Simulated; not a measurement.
# Sb4K4Cu4, r2SCAN: a self-consistent calculation at fixed positions

Program: an electronic-structure code (development build), plane waves with its own PAW datasets. The cell is a known structure type with other elements put in, then strained and with its atoms displaced. It was generated, and needn't be a real material.

## Input

Lengths are in Å, energies in eV and positions fractional. Keys for the starting density, mixing and convergence are left out.

```yaml
crystal:
  lattice:
    - [8.06151, 0.012896, -0.071738]
    - [0.00777, 5.115062, -0.046749]
    - [-0.078002, -0.084365, 9.127154]
  atoms:
    - { symbol: Sb, position: [0.294538, 0.20979, 0.88204] }
    - { symbol: Sb, position: [0.219496, 0.759026, 0.403405] }
    - { symbol: Sb, position: [0.816153, 0.25286, 0.586906] }
    - { symbol: Sb, position: [0.736421, 0.780436, 0.11864] }
    - { symbol: K, position: [0.022073, 0.265283, 0.156336] }
    - { symbol: K, position: [0.481341, 0.751245, 0.655072] }
    - { symbol: K, position: [0.487104, 0.282184, 0.331041] }
    - { symbol: K, position: [0.014042, 0.762756, 0.800166] }
    - { symbol: Cu, position: [0.154761, 0.300315, 0.601007] }
    - { symbol: Cu, position: [0.324332, 0.798448, 0.10797] }
    - { symbol: Cu, position: [0.650124, 0.260756, 0.932263] }
    - { symbol: Cu, position: [0.852476, 0.735839, 0.416166] }
kpoints:
  mp_grid: { grid: [3, 4, 2], shift: [0.0, 0.0, 0.5] }
magnetization:
  spin_polarized: false
scf:
  occupations: { method: fermi_dirac }
  lower_state_search: "off"
hamiltonian:
  pseudopotentials: { kind: paw }
  xc: r2scan
basis:
  ecutwfc: 500
```

## Result

- Free energy: -58690.2449 eV per cell, -4890.8537 eV per atom (its zero depends on the PAW datasets)
- Energy extrapolated to zero smearing: -58690.1011 eV per cell
- Valence electrons: 172
- k-points at the start of the run: 12
- Spin: not polarised

Electrons near each atom are the smooth valence density's integral over a sphere (radii in Å: Sb 1.40, K 1.40, Cu 1.40). The spheres may overlap, only waves up to 11 Å⁻¹ are summed, and the values aren't ionic charges.

| Atom | Electrons |
|---|---|
| Sb 1 | 13.01 |
| Sb 2 | 13.03 |
| Sb 3 | 12.98 |
| Sb 4 | 12.96 |
| K 5 | 7.85 |
| K 6 | 7.86 |
| K 7 | 7.85 |
| K 8 | 7.85 |
| Cu 9 | 18.16 |
| Cu 10 | 18.05 |
| Cu 11 | 17.99 |
| Cu 12 | 18.09 |

Long-wave Fourier components of the smooth valence density, as its integral over the cell times exp(-iG·r), in electrons:

| h k l | d, Å | Re | Im |
|---|---|---|---|
| 0 0 1 | 9.125 | -3.99 | -2.45 |
| 1 0 0 | 8.061 | 5.49 | -5.87 |
| 1 0 -1 | 6.094 | -32.3 | -1.30 |
| 1 0 1 | 5.990 | -24.9 | 3.09 |
| 0 1 0 | 5.114 | 1.53 | 0.31 |
| 0 0 2 | 4.562 | 25.3 | -7.37 |
| 0 1 -1 | 4.497 | -27.5 | -2.36 |
| 0 1 1 | 4.427 | 51.6 | -9.75 |
| 1 1 0 | 4.324 | -4.06 | -0.32 |
| 1 -1 0 | 4.313 | -6.18 | -6.73 |
| 2 0 0 | 4.030 | -38.4 | 5.67 |
| 1 0 -2 | 4.000 | 8.95 | 16.0 |
| 1 1 -1 | 3.946 | 11.8 | 0.99 |
| 1 0 2 | 3.941 | -8.53 | 4.16 |

This state isn't known to be the ground state.
